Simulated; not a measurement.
# Ba3Ga2O5Cl2, r2SCAN: a self-consistent calculation at fixed positions

Program: an electronic-structure code (development build), plane waves with its own PAW datasets. The cell is a crystal's, with a point defect. It was generated, and needn't be a real material.

## Input

Lengths are in Å, energies in eV and positions fractional. Keys for the starting density, mixing and convergence are left out.

```yaml
crystal:
  lattice:
    - [0.001624, 4.34087, 0.060453]
    - [4.283477, 0.001624, -0.036378]
    - [2.249598, 1.993359, -12.271826]
  atoms:
    - { symbol: Ba, position: [0.511653, 0.521854, 0.969934] }
    - { symbol: Ba, position: [0.339504, 0.357929, 0.310682] }
    - { symbol: Ba, position: [0.689416, 0.668326, 0.664136] }
    - { symbol: Ga, position: [0.093564, 0.076814, 0.835448] }
    - { symbol: Ga, position: [0.896411, 0.934171, 0.174614] }
    - { symbol: O, position: [0.211165, 0.170739, 0.597836] }
    - { symbol: Cl, position: [0.820305, 0.803232, 0.403122] }
    - { symbol: O, position: [0.646202, 0.083453, 0.815865] }
    - { symbol: O, position: [0.110509, 0.598419, 0.808135] }
    - { symbol: O, position: [0.36838, 0.902256, 0.184835] }
    - { symbol: O, position: [0.951262, 0.420478, 0.176308] }
    - { symbol: Cl, position: [0.999739, 0.017724, 3.7e-05] }
kpoints:
  mp_grid: { grid: [4, 4, 2], shift: [0.5, 0.5, 0.0] }
magnetization:
  spin_polarized: false
scf:
  occupations: { method: fermi_dirac, width: 0.1112 }
  lower_state_search: "off"
hamiltonian:
  pseudopotentials: { kind: paw }
  xc: r2scan
basis:
  ecutwfc: 500
```

## Result

- Free energy: -30494.0014 eV per cell, -2541.1668 eV per atom (its zero depends on the PAW datasets)
- Energy extrapolated to zero smearing: -30493.9234 eV per cell
- Valence electrons: 100
- k-points at the start of the run: 16
- Spin: not polarised

Electrons near each atom are the smooth valence density's integral over a sphere (radii in Å: Ba 1.40, Ga 1.40, O 0.95, Cl 1.28). The spheres may overlap, only waves up to 11 Å⁻¹ are summed, and the values aren't ionic charges.

| Atom | Electrons |
|---|---|
| Ba 1 | 7.36 |
| Ba 2 | 7.39 |
| Ba 3 | 7.33 |
| Ga 4 | 12.35 |
| Ga 5 | 12.14 |
| O 6 | 5.39 |
| Cl 7 | 6.24 |
| O 8 | 5.63 |
| O 9 | 5.61 |
| O 10 | 5.62 |
| O 11 | 5.61 |
| Cl 12 | 6.62 |

Long-wave Fourier components of the smooth valence density, as the integral over the cell of the density times exp(-iG·r), in electrons:

| h k l | d, Å | Re | Im |
|---|---|---|---|
| 0 0 1 | 12.279 | 18.8 | 0.54 |
| 0 0 2 | 6.139 | -19.9 | 1.43 |
| 1 0 0 | 4.294 | 17.1 | -0.83 |
| 1 0 1 | 4.253 | 12.4 | -1.16 |
| 0 1 1 | 4.232 | 12.8 | -0.89 |
| 0 1 0 | 4.207 | 16.1 | 0.95 |
| 0 0 3 | 4.093 | -18.2 | 6.33 |
| 1 0 -1 | 3.880 | 3.15 | 0.56 |
| 0 1 2 | 3.822 | 0.36 | -1.65 |
| 1 0 2 | 3.790 | -0.63 | -0.12 |
| 0 1 -1 | 3.768 | 2.04 | -1.14 |
| 1 0 -2 | 3.299 | -10.5 | 2.33 |
| 0 1 3 | 3.256 | -11.2 | 0.93 |
| 1 0 3 | 3.207 | -9.87 | -1.95 |

This state isn't known to be the ground state.
